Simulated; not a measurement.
# C2Ce2H2, r2SCAN: a self-consistent calculation at fixed positions

Program: an electronic-structure code (development build), plane waves with its own PAW datasets. The cell is a known structure type with other elements put in, then strained and with its atoms displaced. It was generated, and needn't be a real material.

## Input

Lengths are in Å, energies in eV and positions fractional. Keys for the starting density, mixing and convergence are left out.

```yaml
crystal:
  lattice:
    - [3.61992, -0.008013, -0.004586]
    - [-0.008013, 3.622696, 0.027323]
    - [-0.007691, 0.045825, 6.106527]
  atoms:
    - { symbol: C, position: [0.322402, 0.246774, 0.638891] }
    - { symbol: C, position: [0.743507, 0.762293, 0.368284] }
    - { symbol: Ce, position: [0.254494, 0.205175, 0.140446] }
    - { symbol: Ce, position: [0.79167, 0.77917, 0.796033] }
    - { symbol: H, position: [0.329693, 0.758145, 0.02483] }
    - { symbol: H, position: [0.742081, 0.293756, 0.979385] }
kpoints:
  mp_grid: { grid: [5, 5, 3], shift: [0.5, 0.5, 0.0] }
magnetization:
  spin_polarized: false
scf:
  occupations: { method: fermi_dirac, width: 0.0335 }
  lower_state_search: standard
hamiltonian:
  pseudopotentials: { kind: paw }
  xc: r2scan
basis:
  ecutwfc: 500
```

## Result

- Free energy: -13709.6646 eV per cell, -2284.9441 eV per atom (its zero depends on the PAW datasets)
- Energy extrapolated to zero smearing: -13709.6502 eV per cell
- Valence electrons: 34
- k-points at the start of the run: 38
- Spin: not polarised

Electrons near each atom are the smooth valence density's integral over a sphere (radii in Å: C 1.06, Ce 1.40, H 0.66). The spheres may overlap, only waves up to 11 Å⁻¹ are summed, and the values aren't ionic charges.

| Atom | Electrons |
|---|---|
| C 1 | 3.31 |
| C 2 | 3.24 |
| Ce 3 | 9.54 |
| Ce 4 | 9.46 |
| H 5 | 0.83 |
| H 6 | 0.80 |

Long-wave Fourier components of the smooth valence density, as its integral over the cell times exp(-iG·r), in electrons:

| h k l | d, Å | Re | Im |
|---|---|---|---|
| 0 0 1 | 6.106 | 5.58 | 1.83 |
| 0 1 0 | 3.622 | 2.88 | 0.15 |
| 1 0 0 | 3.620 | -0.42 | 0.17 |
| 0 1 1 | 3.136 | -3.48 | -1.99 |
| 1 0 -1 | 3.117 | 5.51 | -2.47 |
| 1 0 1 | 3.110 | -4.34 | -1.28 |
| 0 1 -1 | 3.095 | 4.95 | -1.30 |
| 0 0 2 | 3.053 | -3.89 | -2.09 |
| 1 -1 0 | 2.566 | 8.65 | -1.82 |
| 1 1 0 | 2.555 | -8.39 | 0.91 |
| 1 -1 -1 | 2.376 | -1.07 | -0.74 |
| 1 1 1 | 2.364 | -1.34 | -1.31 |
| 1 -1 1 | 2.355 | -0.30 | 0.37 |
| 0 1 2 | 2.352 | -7.36 | -1.90 |

This state isn't known to be the ground state.
